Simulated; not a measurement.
# Pt2F8, PBE: a self-consistent calculation at fixed positions

Program: an electronic-structure code (development build), plane waves with its own PAW datasets. The cell is strained, with displaced atoms. It was generated, and needn't be a real material.

## Input

Lengths are in Å, energies in eV and positions fractional. Keys for the starting density, mixing and convergence are left out.

```yaml
crystal:
  lattice:
    - [0.272839, 4.733965, 2.749138]
    - [-0.208899, -4.794862, 2.848118]
    - [5.046037, 0.279257, -2.744953]
  atoms:
    - { symbol: Pt, position: [0.026092, 0.045043, 0.016557] }
    - { symbol: Pt, position: [0.737635, 0.242882, 0.515593] }
    - { symbol: F, position: [0.298082, 0.028852, 0.337231] }
    - { symbol: F, position: [0.702161, 0.959613, 0.652637] }
    - { symbol: F, position: [0.693873, 0.951629, 0.160238] }
    - { symbol: F, position: [0.706159, 0.530523, 0.812741] }
    - { symbol: F, position: [0.748509, 0.501876, 0.326] }
    - { symbol: F, position: [0.190634, 0.432633, 0.685202] }
    - { symbol: F, position: [0.160744, 0.378051, 0.161612] }
    - { symbol: F, position: [0.215829, 0.998294, 0.82036] }
kpoints:
  mp_grid: { grid: [4, 4, 4], shift: [0.0, 0.5, 0.5] }
magnetization:
  spin_polarized: false
scf:
  occupations: { method: fermi_dirac }
  lower_state_search: "off"
hamiltonian:
  pseudopotentials: { kind: paw }
  xc: pbe
basis:
  ecutwfc: 420
```

## Result

- Free energy: -31496.2897 eV per cell, -3149.6290 eV per atom (its zero depends on the PAW datasets)
- Energy extrapolated to zero smearing: -31496.2180 eV per cell
- Valence electrons: 92
- k-points at the start of the run: 32
- Spin: not polarised

Electrons near each atom are the smooth valence density's integral over a sphere (radii in Å: Pt 1.40, F 0.96). The spheres may overlap, only waves up to 11 Å⁻¹ are summed, and the values aren't ionic charges.

| Atom | Electrons |
|---|---|
| Pt 1 | 19.28 |
| Pt 2 | 17.07 |
| F 3 | 6.65 |
| F 4 | 6.67 |
| F 5 | 6.69 |
| F 6 | 6.64 |
| F 7 | 6.60 |
| F 8 | 6.60 |
| F 9 | 7.36 |
| F 10 | 6.85 |

Long-wave Fourier components of the smooth valence density, as the integral over the cell of the density times exp(-iG·r), in electrons:

| h k l | d, Å | Re | Im |
|---|---|---|---|
| 0 0 1 | 5.058 | -0.68 | 0.81 |
| 1 -1 0 | 4.746 | 4.38 | 1.79 |
| 0 1 -1 | 4.441 | 14.1 | 12.2 |
| 1 0 0 | 4.438 | 11.7 | 12.3 |
| 0 1 0 | 4.336 | 15.2 | -20.4 |
| 1 0 -1 | 4.204 | 15.7 | -15.5 |
| 1 -1 1 | 3.647 | 26.0 | 4.39 |
| 1 -1 -1 | 3.301 | 25.4 | 2.49 |
| 1 0 1 | 2.850 | 12.1 | -12.7 |
| 0 1 -2 | 2.813 | 16.5 | -7.05 |
| 1 1 -1 | 2.798 | 1.98 | -10.8 |
| 1 -2 1 | 2.736 | 11.1 | 11.4 |
| 0 1 1 | 2.733 | 6.77 | 4.88 |
| 2 -1 0 | 2.700 | 10.4 | -6.67 |

This state isn't known to be the ground state.
